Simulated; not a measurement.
# N4B4, PBE: a self-consistent calculation at fixed positions

Program: an electronic-structure code (development build), plane waves with its own PAW datasets. The cell is a slab in vacuum. It was generated, and needn't be a real material.

## Input

Lengths are in Å, energies in eV and positions fractional. Keys for the starting density, mixing and convergence are left out.

```yaml
crystal:
  lattice:
    - [2.519584, 0.0, 0.0]
    - [0.169191, -6.647698, 0.0]
    - [0.0, 0.0, 16.391262]
  atoms:
    - { symbol: "N", position: [0.345839, 0.006183, 0.109085] }
    - { symbol: "N", position: [0.871876, 0.997533, 0.25383] }
    - { symbol: "N", position: [0.414426, 0.491189, 0.12661] }
    - { symbol: "N", position: [0.963143, 0.488206, 0.24583] }
    - { symbol: B, position: [0.413475, 0.002378, 0.02092] }
    - { symbol: B, position: [0.862341, 0.008418, 0.152787] }
    - { symbol: B, position: [0.905744, 0.994725, 0.065193] }
    - { symbol: B, position: [0.402888, 0.9931, 0.202183] }
kpoints:
  mp_grid: { grid: [7, 3, 1], shift: [0.0, 0.5, 0.0] }
magnetization:
  spin_polarized: false
scf:
  occupations: { method: fermi_dirac }
  lower_state_search: "off"
hamiltonian:
  pseudopotentials: { kind: paw }
  xc: pbe
basis:
  ecutwfc: 420
```

## Result

- Free energy: -2133.4219 eV per cell, -266.6777 eV per atom (its zero depends on the PAW datasets)
- Energy extrapolated to zero smearing: -2133.2924 eV per cell
- Valence electrons: 32
- k-points at the start of the run: 11
- Spin: not polarised

Electrons near each atom are the smooth valence density's integral over a sphere (radii in Å: N 1.02, B 1.15). The spheres may overlap, only waves up to 11 Å⁻¹ are summed, and the values aren't ionic charges.

| Atom | Electrons |
|---|---|
| N 1 | 6.14 |
| N 2 | 5.01 |
| N 3 | 4.07 |
| N 4 | 4.04 |
| B 5 | 3.97 |
| B 6 | 5.40 |
| B 7 | 5.43 |
| B 8 | 4.74 |

Long-wave Fourier components of the smooth valence density, as its integral over the cell times exp(-iG·r), in electrons:

| h k l | d, Å | Re | Im |
|---|---|---|---|
| 0 0 1 | 16.391 | 15.3 | -23.2 |
| 0 0 2 | 8.196 | -7.20 | -15.9 |
| 0 1 0 | 6.648 | 9.92 | -0.66 |
| 0 1 1 | 6.160 | 6.31 | -5.45 |
| 0 1 -1 | 6.160 | 7.37 | 4.84 |
| 0 0 3 | 5.464 | -6.12 | -0.39 |
| 0 1 2 | 5.163 | 1.69 | -4.76 |
| 0 1 -2 | 5.163 | 2.55 | 5.21 |
| 0 1 3 | 4.221 | 0.81 | -2.39 |
| 0 1 -3 | 4.221 | 0.96 | 3.01 |
| 0 0 4 | 4.098 | 1.22 | -1.41 |
| 0 1 4 | 3.488 | 1.14 | -2.15 |
| 0 1 -4 | 3.488 | 1.07 | 2.56 |
| 0 2 0 | 3.324 | 20.0 | 0.75 |

This state isn't known to be the ground state.
